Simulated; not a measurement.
# Cd4Au4Eu4, r2SCAN: a self-consistent calculation at fixed positions

Program: an electronic-structure code (development build), plane waves with its own PAW datasets. The cell is a slab in vacuum. It was generated, and needn't be a real material.

## Input

Lengths are in Å, energies in eV and positions fractional. Keys for the starting density, mixing and convergence are left out.

```yaml
crystal:
  lattice:
    - [4.521333, 0.0, 0.0]
    - [0.081872, 7.669338, 0.0]
    - [0.0, 0.0, 25.32107125]
  atoms:
    - { symbol: Cd, position: [0.736679, 0.137538, 0.57416646] }
    - { symbol: Cd, position: [0.238774, 0.370901, 0.40164147] }
    - { symbol: Cd, position: [0.772393, 0.629831, 0.35956736] }
    - { symbol: Cd, position: [0.231933, 0.847295, 0.52585354] }
    - { symbol: Au, position: [0.744465, 0.265284, 0.3356888] }
    - { symbol: Au, position: [0.227456, 0.233261, 0.51038394] }
    - { symbol: Au, position: [0.708577, 0.739398, 0.59708005] }
    - { symbol: Au, position: [0.257374, 0.754059, 0.41707755] }
    - { symbol: Eu, position: [0.726831, 0.0408, 0.4449787] }
    - { symbol: Eu, position: [0.272584, 0.433082, 0.61708964] }
    - { symbol: Eu, position: [0.739972, 0.535062, 0.49569079] }
    - { symbol: Eu, position: [0.210505, 0.939816, 0.6643112] }
kpoints:
  mp_grid: { grid: [4, 3, 1], shift: [0.5, 0.5, 0.0] }
magnetization:
  spin_polarized: false
scf:
  occupations: { method: fermi_dirac }
hamiltonian:
  pseudopotentials: { kind: paw }
  xc: r2scan
efield:
  axis: 3
  dipole_correction: true
  amplitude: -0.087
basis:
  ecutwfc: 500
```

## Result

- Free energy: -120820.3282 eV per cell, -10068.3607 eV per atom (its zero depends on the PAW datasets)
- Energy extrapolated to zero smearing: -120819.9876 eV per cell
- Valence electrons: 224
- k-points at the start of the run: 6
- Spin: not polarised

Electrons near each atom are the smooth valence density's integral over a sphere (radii in Å: Cd 1.40, Au 1.40, Eu 1.40). The spheres may overlap, only waves up to 11 Å⁻¹ are summed, and the values aren't ionic charges.

| Atom | Electrons |
|---|---|
| Cd 1 | 18.77 |
| Cd 2 | 18.71 |
| Cd 3 | 18.67 |
| Cd 4 | 18.76 |
| Au 5 | 17.75 |
| Au 6 | 17.91 |
| Au 7 | 17.85 |
| Au 8 | 17.85 |
| Eu 9 | 14.65 |
| Eu 10 | 14.65 |
| Eu 11 | 14.66 |
| Eu 12 | 14.65 |

Long-wave Fourier components of the smooth valence density, as its integral over the cell times exp(-iG·r), in electrons:

| h k l | d, Å | Re | Im |
|---|---|---|---|
| 0 0 1 | 25.321 | -180 | -8.69 |
| 0 0 2 | 12.661 | 80.7 | 8.73 |
| 0 0 3 | 8.440 | 8.00 | 1.23 |
| 0 1 0 | 7.669 | -3.26 | 0.12 |
| 0 1 1 | 7.340 | -9.66 | 21.9 |
| 0 1 -1 | 7.340 | 11.2 | -24.3 |
| 0 1 2 | 6.560 | 14.7 | -25.6 |
| 0 1 -2 | 6.560 | -1.64 | 29.4 |
| 0 0 4 | 6.330 | -41.2 | -13.7 |
| 0 1 3 | 5.676 | -11.5 | 13.9 |
| 0 1 -3 | 5.676 | -21.2 | -10.7 |
| 0 0 5 | 5.064 | 24.5 | 19.2 |
| 0 1 4 | 4.882 | 7.47 | -2.23 |
| 0 1 -4 | 4.882 | 36.6 | -14.7 |

This state isn't known to be the ground state.
